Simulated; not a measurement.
# Ba3ReNb2O9, PBEsol: a self-consistent calculation at fixed positions

Program: an electronic-structure code (development build), plane waves with its own PAW datasets. The cell is a slab in vacuum. It was generated, and needn't be a real material.

## Input

Lengths are in Å, energies in eV and positions fractional. Keys for the starting density, mixing and convergence are left out.

```yaml
crystal:
  lattice:
    - [5.93269, 0.0, 0.0]
    - [-0.002, 7.284826, 0.0]
    - [0.0, 0.0, 22.00540857]
  atoms:
    - { symbol: Ba, position: [0.043012, 0.340461, 0.51542483] }
    - { symbol: Ba, position: [0.537435, 0.661542, 0.4408085] }
    - { symbol: Ba, position: [0.530132, 0.994218, 0.59693788] }
    - { symbol: Re, position: [0.534458, 0.486479, 0.5896995] }
    - { symbol: Nb, position: [0.037052, 0.824751, 0.51682922] }
    - { symbol: Nb, position: [0.539769, 0.186017, 0.44548626] }
    - { symbol: O, position: [0.053715, 0.989639, 0.59760537] }
    - { symbol: O, position: [0.788419, 0.998959, 0.48157784] }
    - { symbol: O, position: [0.30344, 0.994809, 0.48348379] }
    - { symbol: O, position: [0.035979, 0.67447, 0.44523661] }
    - { symbol: O, position: [0.290544, 0.684462, 0.55871105] }
    - { symbol: O, position: [0.805031, 0.68049, 0.55592492] }
    - { symbol: O, position: [0.303097, 0.342493, 0.40239463] }
    - { symbol: O, position: [0.529998, 0.317723, 0.51169364] }
    - { symbol: O, position: [0.785145, 0.327636, 0.40265861] }
kpoints:
  mp_grid: { grid: [3, 3, 1], shift: [0.0, 0.5, 0.0] }
magnetization:
  spin_polarized: false
scf:
  occupations: { method: fermi_dirac }
hamiltonian:
  pseudopotentials: { kind: paw }
  xc: pbesol
basis:
  ecutwfc: 420
efield:
  axis: 3
  dipole_correction: true
```

## Result

- Free energy: -42366.4316 eV per cell, -2824.4288 eV per atom (its zero depends on the PAW datasets)
- Energy extrapolated to zero smearing: -42366.2310 eV per cell
- Valence electrons: 125
- k-points at the start of the run: 5
- Spin: not polarised

Electrons near each atom are the smooth valence density's integral over a sphere (radii in Å: Ba 1.40, Re 1.40, Nb 1.40, O 0.95). The spheres may overlap, only waves up to 11 Å⁻¹ are summed, and the values aren't ionic charges.

| Atom | Electrons |
|---|---|
| Ba 1 | 7.34 |
| Ba 2 | 7.33 |
| Ba 3 | 7.33 |
| Re 4 | 13.29 |
| Nb 5 | 11.83 |
| Nb 6 | 12.04 |
| O 7 | 5.50 |
| O 8 | 5.62 |
| O 9 | 5.63 |
| O 10 | 5.59 |
| O 11 | 5.60 |
| O 12 | 5.62 |
| O 13 | 5.48 |
| O 14 | 5.81 |
| O 15 | 5.48 |

Long-wave Fourier components of the smooth valence density, as its integral over the cell times exp(-iG·r), in electrons:

| h k l | d, Å | Re | Im |
|---|---|---|---|
| 0 0 1 | 22.005 | -113 | 5.73 |
| 0 0 2 | 11.003 | 82.9 | -8.48 |
| 0 0 3 | 7.335 | -44.5 | 7.10 |
| 0 1 0 | 7.285 | -2.69 | -0.29 |
| 0 1 1 | 6.916 | -7.14 | 1.42 |
| 0 1 -1 | 6.916 | 10.1 | -3.16 |
| 0 1 2 | 6.074 | 16.4 | 1.04 |
| 0 1 -2 | 6.074 | -12.9 | 6.22 |
| 1 0 0 | 5.933 | -13.9 | 1.84 |
| 1 0 1 | 5.728 | 11.6 | -2.93 |
| 1 0 -1 | 5.728 | 10.4 | 0.13 |
| 0 0 4 | 5.501 | 10.4 | -2.68 |
| 1 0 2 | 5.222 | -4.78 | 1.66 |
| 1 0 -2 | 5.222 | -2.21 | -1.15 |

This state isn't known to be the ground state.
